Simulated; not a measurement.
# O4Rh2, a composed functional: a self-consistent calculation at fixed positions

Program: an electronic-structure code (development build), plane waves with its own PAW datasets. The cell matches entry 1538934 of the Crystallography Open Database, at 1.000 times its volume per atom.

## Input

Lengths are in Å, energies in eV and positions fractional. Keys for the starting density, mixing and convergence are left out.

```yaml
crystal:
  lattice:
    - [4.489343, 0.0, 0.0]
    - [0.0, 4.489343, 0.0]
    - [0.0, 0.0, 3.090236]
  atoms:
    - { symbol: O, position: [0.307, 0.307, 0.0] }
    - { symbol: O, position: [0.193, 0.807, 0.5] }
    - { symbol: O, position: [0.693, 0.693, 0.0] }
    - { symbol: O, position: [0.807, 0.193, 0.5] }
    - { symbol: Rh, position: [0.0, 0.0, 0.0] }
    - { symbol: Rh, position: [0.5, 0.5, 0.5] }
kpoints:
  mp_grid: { grid: [3, 3, 4], shift: [0, 0, 0] }
magnetization:
  spin_polarized: false
scf:
  occupations: { method: fermi_dirac }
hamiltonian:
  pseudopotentials: { kind: paw }
  xc: { exchange: pbe, correlation: pbe, exx: { coeff: 0.201 } }
basis:
  ecutwfc: 420
```

## Result

The hybrid ran on the mesh above. Its free energy and density were then corrected to a 4×4×6 mesh, by adding the change that a PBE run showed between the two meshes.

- Free energy: -15071.3624 eV per cell, -2511.8937 eV per atom (its zero depends on the PAW datasets)
- Valence electrons: 58
- k-points at the start of the run: 9
- Spin: not polarised

Electrons near each atom are the smooth valence density's integral over a sphere (radii in Å: O 0.95, Rh 1.40). The spheres may overlap, only waves up to 11 Å⁻¹ are summed, and the values aren't ionic charges.

| Atom | Electrons |
|---|---|
| O 1 | 5.74 |
| O 2 | 5.74 |
| O 3 | 5.74 |
| O 4 | 5.74 |
| Rh 5 | 16.97 |
| Rh 6 | 16.97 |

Long-wave Fourier components of the smooth valence density, as its integral over the cell times exp(-iG·r), in electrons:

| h k l | d, Å | Re | Im |
|---|---|---|---|
| 1 1 0 | 3.174 | 24.0 | 0.00 |
| 1 -1 0 | 3.174 | 24.0 | 0.00 |
| 0 1 1 | 2.546 | 12.5 | 0.00 |
| 0 1 -1 | 2.546 | 12.5 | 0.00 |
| 1 0 1 | 2.546 | 12.5 | 0.00 |
| 1 0 -1 | 2.546 | 12.5 | 0.00 |
| 0 2 0 | 2.245 | 5.27 | 0.00 |
| 2 0 0 | 2.245 | 5.27 | 0.00 |
| 1 1 1 | 2.214 | -11.9 | 0.00 |
| 1 1 -1 | 2.214 | -11.9 | 0.00 |
| 1 -1 1 | 2.214 | 11.9 | 0.00 |
| 1 -1 -1 | 2.214 | 11.9 | 0.00 |
| 1 2 0 | 2.008 | 7.45 | 0.00 |
| 1 -2 0 | 2.008 | -7.45 | 0.00 |

This state isn't known to be the ground state.
